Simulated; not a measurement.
# La2S, r2SCAN: a self-consistent calculation at fixed positions

Program: an electronic-structure code (development build), plane waves with its own PAW datasets. The cell is a known structure type with other elements put in, then strained and with its atoms displaced. It was generated, and needn't be a real material.

## Input

Lengths are in Å, energies in eV and positions fractional. Keys for the starting density, mixing and convergence are left out.

```yaml
crystal:
  lattice:
    - [0.138395, 3.923309, 3.880305]
    - [3.846394, 0.046323, 3.972377]
    - [3.781281, 3.950268, 0.111436]
  atoms:
    - { symbol: La, position: [0.269485, 0.236766, 0.283922] }
    - { symbol: La, position: [0.770137, 0.800848, 0.689977] }
    - { symbol: S, position: [0.981829, 0.005659, 0.057109] }
kpoints:
  mp_grid: { grid: [4, 4, 4], shift: [0.0, 0.5, 0.0] }
magnetization:
  spin_polarized: false
scf:
  occupations: { method: fermi_dirac }
  lower_state_search: "off"
hamiltonian:
  pseudopotentials: { kind: paw }
  xc: r2scan
basis:
  ecutwfc: 500
```

## Result

- Free energy: -13437.6721 eV per cell, -4479.2240 eV per atom (its zero depends on the PAW datasets)
- Energy extrapolated to zero smearing: -13437.5978 eV per cell
- Valence electrons: 28
- k-points at the start of the run: 32
- Spin: not polarised

Electrons near each atom are the smooth valence density's integral over a sphere (radii in Å: La 1.40, S 1.32). The spheres may overlap, only waves up to 11 Å⁻¹ are summed, and the values aren't ionic charges.

| Atom | Electrons |
|---|---|
| La 1 | 8.17 |
| La 2 | 8.21 |
| S 3 | 5.26 |

Long-wave Fourier components of the smooth valence density, as its integral over the cell times exp(-iG·r), in electrons:

| h k l | d, Å | Re | Im |
|---|---|---|---|
| 1 1 1 | 4.551 | 5.27 | -1.37 |
| 0 1 0 | 4.478 | 6.78 | -0.46 |
| 0 0 1 | 4.375 | 0.00 | -1.73 |
| 1 0 0 | 4.332 | 4.03 | 0.47 |
| 1 0 1 | 3.913 | -7.21 | -0.52 |
| 1 1 0 | 3.866 | -6.92 | 3.04 |
| 0 1 1 | 3.740 | -7.31 | -1.12 |
| 1 2 1 | 2.763 | 8.68 | -2.57 |
| 2 1 1 | 2.756 | 8.79 | -2.29 |
| 0 1 -1 | 2.744 | 7.98 | -0.45 |
| 1 1 2 | 2.730 | 7.87 | -1.83 |
| 1 -1 0 | 2.679 | 8.39 | 0.29 |
| 1 0 -1 | 2.619 | 7.45 | -0.23 |
| 2 1 2 | 2.375 | -0.56 | -0.39 |

This state isn't known to be the ground state.
